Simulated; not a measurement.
# Ga3P3La3, r2SCAN with spin-orbit coupling: a self-consistent calculation at fixed positions

Program: an electronic-structure code (development build), plane waves with its own PAW datasets. The cell is a known structure type with other elements put in, then strained and with its atoms displaced. It was generated, and needn't be a real material.

## Input

Lengths are in Å, energies in eV and positions fractional. Keys for the starting density, mixing and convergence are left out.

```yaml
crystal:
  lattice:
    - [7.640122, 0.022755, -0.045463]
    - [-3.800354, 6.495053, 0.006057]
    - [-0.027486, -0.01164, 4.604472]
  atoms:
    - { symbol: Ga, position: [0.33891, 0.665524, 0.506972] }
    - { symbol: Ga, position: [0.657317, 0.331563, 0.503808] }
    - { symbol: Ga, position: [0.000932, 0.000872, 0.997856] }
    - { symbol: P, position: [0.24202, 0.004197, 0.512691] }
    - { symbol: P, position: [0.761878, 0.757135, 0.49386] }
    - { symbol: P, position: [0.997902, 0.243663, 0.490134] }
    - { symbol: La, position: [0.564601, 0.992315, 0.00988] }
    - { symbol: La, position: [0.421216, 0.422591, 0.993363] }
    - { symbol: La, position: [0.991623, 0.569011, 0.99467] }
kpoints:
  mp_grid: { grid: [3, 3, 4], shift: [0.0, 0.5, 0.5] }
magnetization:
  noncollinear: true
  spin_orbit: true
scf:
  occupations: { method: fermi_dirac }
hamiltonian:
  pseudopotentials: { kind: paw_fr }
  xc: r2scan
basis:
  ecutwfc: 500
```

## Result

- Free energy: -32396.4793 eV per cell, -3599.6088 eV per atom (its zero depends on the PAW datasets)
- Energy extrapolated to zero smearing: -32396.4035 eV per cell
- Valence electrons: 87
- k-points at the start of the run: 18
- Spin: spinor wavefunctions, with every site's spin moment under 0.01 μB

Electrons near each atom are the smooth valence density's integral over a sphere (radii in Å: Ga 1.40, P 1.39, La 1.40). The spheres may overlap, only waves up to 11 Å⁻¹ are summed, and the values aren't ionic charges.

| Atom | Electrons |
|---|---|
| Ga 1 | 11.98 |
| Ga 2 | 11.99 |
| Ga 3 | 11.82 |
| P 4 | 4.17 |
| P 5 | 4.17 |
| P 6 | 4.17 |
| La 7 | 8.16 |
| La 8 | 8.18 |
| La 9 | 8.13 |

Long-wave Fourier components of the smooth valence density, as its integral over the cell times exp(-iG·r), in electrons:

| h k l | d, Å | Re | Im |
|---|---|---|---|
| 1 0 0 | 6.605 | -3.32 | -0.42 |
| 1 -1 0 | 6.571 | -1.35 | -0.32 |
| 0 1 0 | 6.506 | -2.40 | -0.29 |
| 0 0 1 | 4.604 | -0.57 | 0.91 |
| 2 -1 0 | 3.820 | 22.5 | -4.43 |
| 1 0 -1 | 3.800 | 12.9 | -0.04 |
| 1 -1 -1 | 3.784 | 11.8 | -0.13 |
| 1 1 0 | 3.782 | 21.1 | 3.77 |
| 0 1 -1 | 3.767 | 13.1 | 0.83 |
| 1 -2 0 | 3.762 | 22.0 | 4.23 |
| 1 -1 1 | 3.757 | 12.7 | 0.08 |
| 1 0 1 | 3.755 | 14.4 | -0.24 |
| 0 1 1 | 3.749 | 12.8 | -0.61 |
| 2 0 0 | 3.303 | 9.53 | 0.86 |

This state isn't known to be the ground state.
